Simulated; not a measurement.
# Pr2Ni4, r2SCAN: a self-consistent calculation at fixed positions

Program: an electronic-structure code (development build), plane waves with its own PAW datasets. The cell is a known structure type with other elements put in, at an estimated volume. It was generated, and needn't be a real material.

## Input

Lengths are in Å, energies in eV and positions fractional. Keys for the starting density, mixing and convergence are left out.

```yaml
crystal:
  lattice:
    - [0.0, 3.675377, 3.675377]
    - [3.675377, 0.0, 3.675377]
    - [3.675377, 3.675377, 0.0]
  atoms:
    - { symbol: Pr, position: [0.0, 0.0, 0.0] }
    - { symbol: Pr, position: [0.25, 0.25, 0.25] }
    - { symbol: Ni, position: [0.625, 0.625, 0.625] }
    - { symbol: Ni, position: [0.125, 0.625, 0.625] }
    - { symbol: Ni, position: [0.625, 0.625, 0.125] }
    - { symbol: Ni, position: [0.625, 0.125, 0.625] }
  symmetry: { detect: false, time_reversal: true }
kpoints:
  mp_grid: { grid: [4, 4, 4], shift: [0.0, 0.0, 0.0] }
magnetization:
  spin_polarized: false
scf:
  occupations: { method: fermi_dirac }
  lower_state_search: standard
hamiltonian:
  pseudopotentials: { kind: paw }
  xc: r2scan
basis:
  ecutwfc: 500
```

## Result

- Free energy: -37277.9510 eV per cell, -6212.9918 eV per atom (its zero depends on the PAW datasets)
- Valence electrons: 98
- Spin: not polarised

Electrons near each atom are the smooth valence density's integral over a sphere (radii in Å: Pr 1.40, Ni 1.38). The spheres may overlap, only waves up to 11 Å⁻¹ are summed, and the values aren't ionic charges.

| Atom | Electrons |
|---|---|
| Pr 1 | 10.58 |
| Pr 2 | 10.58 |
| Ni 3 | 17.65 |
| Ni 4 | 17.65 |
| Ni 5 | 17.65 |
| Ni 6 | 17.65 |

Long-wave Fourier components of the smooth valence density, as its integral over the cell times exp(-iG·r), in electrons:

| h k l | d, Å | Re | Im |
|---|---|---|---|
| 0 1 0 | 4.244 | -13.8 | 13.8 |
| 1 0 0 | 4.244 | -13.8 | 13.8 |
| 0 0 1 | 4.244 | -13.8 | 13.8 |
| 1 1 1 | 4.244 | -13.8 | -13.8 |
| 1 -1 0 | 2.599 | 8.72 | 0.00 |
| 0 1 -1 | 2.599 | 8.72 | 0.00 |
| 1 0 -1 | 2.599 | 8.72 | 0.00 |
| 1 2 1 | 2.599 | 8.72 | 0.00 |
| 2 1 1 | 2.599 | 8.72 | 0.00 |
| 1 1 2 | 2.599 | 8.72 | 0.00 |
| 1 2 0 | 2.216 | 19.2 | 19.2 |
| 1 -1 1 | 2.216 | 19.2 | -19.2 |
| 1 -1 -1 | 2.216 | 19.2 | 19.2 |
| 2 1 0 | 2.216 | 19.2 | 19.2 |

This state isn't known to be the ground state.
